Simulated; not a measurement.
# CsCdCl3, r2SCAN with spin-orbit coupling: a self-consistent calculation at fixed positions

Program: an electronic-structure code (development build), plane waves with its own PAW datasets. The cell is strained, with displaced atoms. It was generated, and needn't be a real material.

## Input

Lengths are in Å, energies in eV and positions fractional. Keys for the starting density, mixing and convergence are left out.

```yaml
crystal:
  lattice:
    - [5.159659, 6.3e-05, -0.000114]
    - [6.3e-05, 5.149184, -0.004449]
    - [-0.000114, -0.004449, 5.157331]
  atoms:
    - { symbol: Cs, position: [0.005135, 0.974616, 0.00097] }
    - { symbol: Cd, position: [0.487099, 0.517484, 0.517477] }
    - { symbol: Cl, position: [0.998004, 0.471225, 0.508543] }
    - { symbol: Cl, position: [0.51159, 0.990391, 0.495354] }
    - { symbol: Cl, position: [0.516524, 0.507329, 0.997523] }
kpoints:
  mp_grid: { grid: [4, 4, 4], shift: [0.5, 0.0, 0.0] }
magnetization:
  noncollinear: true
  spin_orbit: true
scf:
  occupations: { method: fermi_dirac }
hamiltonian:
  pseudopotentials: { kind: paw_fr }
  xc: r2scan
basis:
  ecutwfc: 500
```

## Result

- Free energy: -17191.4873 eV per cell, -3438.2975 eV per atom (its zero depends on the PAW datasets)
- Energy extrapolated to zero smearing: -17191.4873 eV per cell
- Valence electrons: 50
- k-points at the start of the run: 32
- Spin: spinor wavefunctions, with every site's spin moment under 0.01 μB

Electrons near each atom are the smooth valence density's integral over a sphere (radii in Å: Cs 1.40, Cd 1.40, Cl 1.28). The spheres may overlap, only waves up to 11 Å⁻¹ are summed, and the values aren't ionic charges.

| Atom | Electrons |
|---|---|
| Cs 1 | 6.69 |
| Cd 2 | 18.66 |
| Cl 3 | 6.27 |
| Cl 4 | 6.28 |
| Cl 5 | 6.28 |

Long-wave Fourier components of the smooth valence density, as its integral over the cell times exp(-iG·r), in electrons:

| h k l | d, Å | Re | Im |
|---|---|---|---|
| 1 0 0 | 5.160 | -16.6 | -0.51 |
| 0 0 1 | 5.157 | -16.6 | 2.06 |
| 0 1 0 | 5.149 | -16.6 | 2.40 |
| 1 0 -1 | 3.648 | 14.4 | 2.53 |
| 1 0 1 | 3.647 | 14.6 | -0.21 |
| 0 1 -1 | 3.647 | 14.4 | 1.85 |
| 1 1 0 | 3.645 | 14.6 | -1.38 |
| 1 -1 0 | 3.645 | 14.4 | 3.16 |
| 0 1 1 | 3.641 | 14.2 | -2.36 |
| 1 1 -1 | 2.978 | -0.06 | -0.56 |
| 1 -1 1 | 2.978 | -0.05 | -2.95 |
| 1 -1 -1 | 2.975 | 0.53 | -5.75 |
| 1 1 1 | 2.975 | 0.11 | 2.29 |
| 2 0 0 | 2.580 | 22.1 | 0.94 |

This state isn't known to be the ground state.
